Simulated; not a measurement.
# Ni2Cs2S4, r2SCAN with spin-orbit coupling: a self-consistent calculation at fixed positions

Program: an electronic-structure code (development build), plane waves with its own PAW datasets. The cell is a known structure type with other elements put in, at an estimated volume. It was generated, and needn't be a real material.

## Input

Lengths are in Å, energies in eV and positions fractional. Keys for the starting density, mixing and convergence are left out.

```yaml
crystal:
  lattice:
    - [3.586478, 5.796535, 0.0]
    - [3.586478, -5.796535, 0.0]
    - [2.048977, 0.0, -5.02088]
  atoms:
    - { symbol: Ni, position: [0.0, 0.0, 0.75], spin: 2, spin_axis: [0.52616, 0.85039, 0.0] }
    - { symbol: Ni, position: [0.0, 0.0, 0.25], spin: 2, spin_axis: [0.52616, 0.85039, 0.0] }
    - { symbol: Cs, position: [0.354, 0.646, 0.75] }
    - { symbol: Cs, position: [0.646, 0.354, 0.25] }
    - { symbol: S, position: [0.299, 0.079, 0.93] }
    - { symbol: S, position: [0.921, 0.701, 0.57] }
    - { symbol: S, position: [0.701, 0.921, 0.07] }
    - { symbol: S, position: [0.079, 0.299, 0.43] }
kpoints:
  mp_grid: { grid: [3, 3, 4], shift: [0.0, 0.0, 0.0] }
magnetization:
  noncollinear: true
  spin_orbit: true
scf:
  occupations: { method: cold, width: 0.0413 }
hamiltonian:
  pseudopotentials: { kind: paw_fr }
  xc: r2scan
basis:
  ecutwfc: 500
```

## Result

- Free energy: -26661.5099 eV per cell, -3332.6887 eV per atom (its zero depends on the PAW datasets)
- Energy extrapolated to zero smearing: -26661.5099 eV per cell
- Valence electrons: 78
- k-points at the start of the run: 36 (the crystal's symmetry wasn't imposed)
- Spin: spinor wavefunctions
- Total spin moment of the cell: about (0.0, 0.0, 0.0) μB

Electrons near each atom are the smooth valence density's integral over a sphere (radii in Å: Ni 1.38, Cs 1.40, S 1.32). The spheres may overlap, only waves up to 11 Å⁻¹ are summed, and the values aren't ionic charges. The spin moments are the program's own, under a smooth weight round each atom that overlaps its neighbours', so an atom can show some of a neighbour's spin and they needn't add up to the total.

| Atom | Electrons | Spin moment (x, y, z), μB |
|---|---|---|
| Ni 1 | 17.82 | 0.61, 0.99, 0.00 |
| Ni 2 | 17.82 | -0.61, -0.99, 0.00 |
| Cs 3 | 6.70 | 0.00, 0.00, 0.00 |
| Cs 4 | 6.70 | 0.00, 0.00, 0.00 |
| S 5 | 5.33 | -0.02, -0.04, 0.00 |
| S 6 | 5.33 | -0.03, -0.04, 0.00 |
| S 7 | 5.33 | 0.02, 0.04, 0.00 |
| S 8 | 5.33 | 0.03, 0.04, 0.00 |

Long-wave Fourier components of the smooth valence density, as its integral over the cell times exp(-iG·r), in electrons:

| h k l | d, Å | Re | Im |
|---|---|---|---|
| 1 -1 0 | 5.796 | 33.2 | 0.00 |
| 0 1 0 | 5.763 | 30.6 | 0.00 |
| 1 0 0 | 5.763 | 30.6 | 0.00 |
| 0 1 1 | 4.607 | -1.09 | 0.00 |
| 1 0 1 | 4.607 | 1.09 | 0.00 |
| 1 -1 1 | 3.795 | -2.38 | 0.00 |
| 1 -1 -1 | 3.795 | 2.38 | 0.00 |
| 1 -2 0 | 3.340 | 32.6 | 0.00 |
| 2 -1 0 | 3.340 | 32.6 | 0.00 |
| 1 1 0 | 3.321 | 26.7 | 0.00 |
| 0 1 -1 | 3.289 | 13.4 | 0.00 |
| 1 0 -1 | 3.289 | -13.4 | 0.00 |
| 1 -2 -1 | 3.062 | 4.16 | 0.00 |
| 2 -1 1 | 3.062 | -4.16 | 0.00 |

This state isn't known to be the ground state.
